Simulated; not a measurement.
# S4K2Co2, r2SCAN: a self-consistent calculation at fixed positions

Program: an electronic-structure code (development build), plane waves with its own PAW datasets. The cell is a known structure type with other elements put in, at an estimated volume. It was generated, and needn't be a real material.

## Input

Lengths are in Å, energies in eV and positions fractional. Keys for the starting density, mixing and convergence are left out.

```yaml
crystal:
  lattice:
    - [1.62276771, 2.81071213, 0.0]
    - [-1.62276771, 2.81071213, 0.0]
    - [0.0, 0.0, 15.73769658]
  atoms:
    - { symbol: S, position: [0.3333, 0.3334, 0.153] }
    - { symbol: S, position: [0.6666, 0.6667, 0.653] }
    - { symbol: S, position: [0.3333, 0.3334, 0.347] }
    - { symbol: S, position: [0.6667, 0.6667, 0.847] }
    - { symbol: K, position: [0.0, 0.0, 0.0] }
    - { symbol: K, position: [0.0, 0.0, 0.5] }
    - { symbol: Co, position: [0.0, 0.0, 0.25] }
    - { symbol: Co, position: [0.0, 0.0, 0.75] }
kpoints:
  mp_grid: { grid: [6, 6, 2], shift: [0.0, 0.0, 0.5] }
magnetization:
  spin_polarized: false
scf:
  occupations: { method: fermi_dirac }
  lower_state_search: "off"
hamiltonian:
  pseudopotentials: { kind: paw }
  xc: r2scan
basis:
  ecutwfc: 500
```

## Result

- Free energy: -16973.2282 eV per cell, -2121.6535 eV per atom (its zero depends on the PAW datasets)
- Energy extrapolated to zero smearing: -16973.0802 eV per cell
- Valence electrons: 76
- k-points at the start of the run: 21
- Spin: not polarised

Electrons near each atom are the smooth valence density's integral over a sphere (radii in Å: S 1.32, K 1.40, Co 1.39). The spheres may overlap, only waves up to 11 Å⁻¹ are summed, and the values aren't ionic charges.

| Atom | Electrons |
|---|---|
| S 1 | 5.33 |
| S 2 | 5.33 |
| S 3 | 5.33 |
| S 4 | 5.33 |
| K 5 | 7.92 |
| K 6 | 7.92 |
| Co 7 | 16.60 |
| Co 8 | 16.60 |

Long-wave Fourier components of the smooth valence density, as its integral over the cell times exp(-iG·r), in electrons:

| h k l | d, Å | Re | Im |
|---|---|---|---|
| 0 0 2 | 7.869 | -23.7 | 0.00 |
| 0 0 4 | 3.934 | 28.6 | 0.00 |
| 0 1 0 | 2.811 | 29.1 | 0.00 |
| 1 0 0 | 2.811 | 29.1 | 0.00 |
| 1 1 0 | 2.811 | 29.1 | 0.00 |
| 0 1 1 | 2.767 | -6.36 | 0.00 |
| 0 1 -1 | 2.767 | 6.36 | 0.00 |
| 1 0 1 | 2.767 | -6.36 | 0.00 |
| 1 0 -1 | 2.767 | 6.37 | 0.00 |
| 1 1 1 | 2.767 | 6.36 | 0.00 |
| 1 1 -1 | 2.767 | -6.37 | 0.00 |
| 0 1 2 | 2.647 | -13.1 | 0.00 |
| 0 1 -2 | 2.647 | -13.1 | 0.00 |
| 1 1 2 | 2.647 | -13.1 | 0.00 |

This state isn't known to be the ground state.
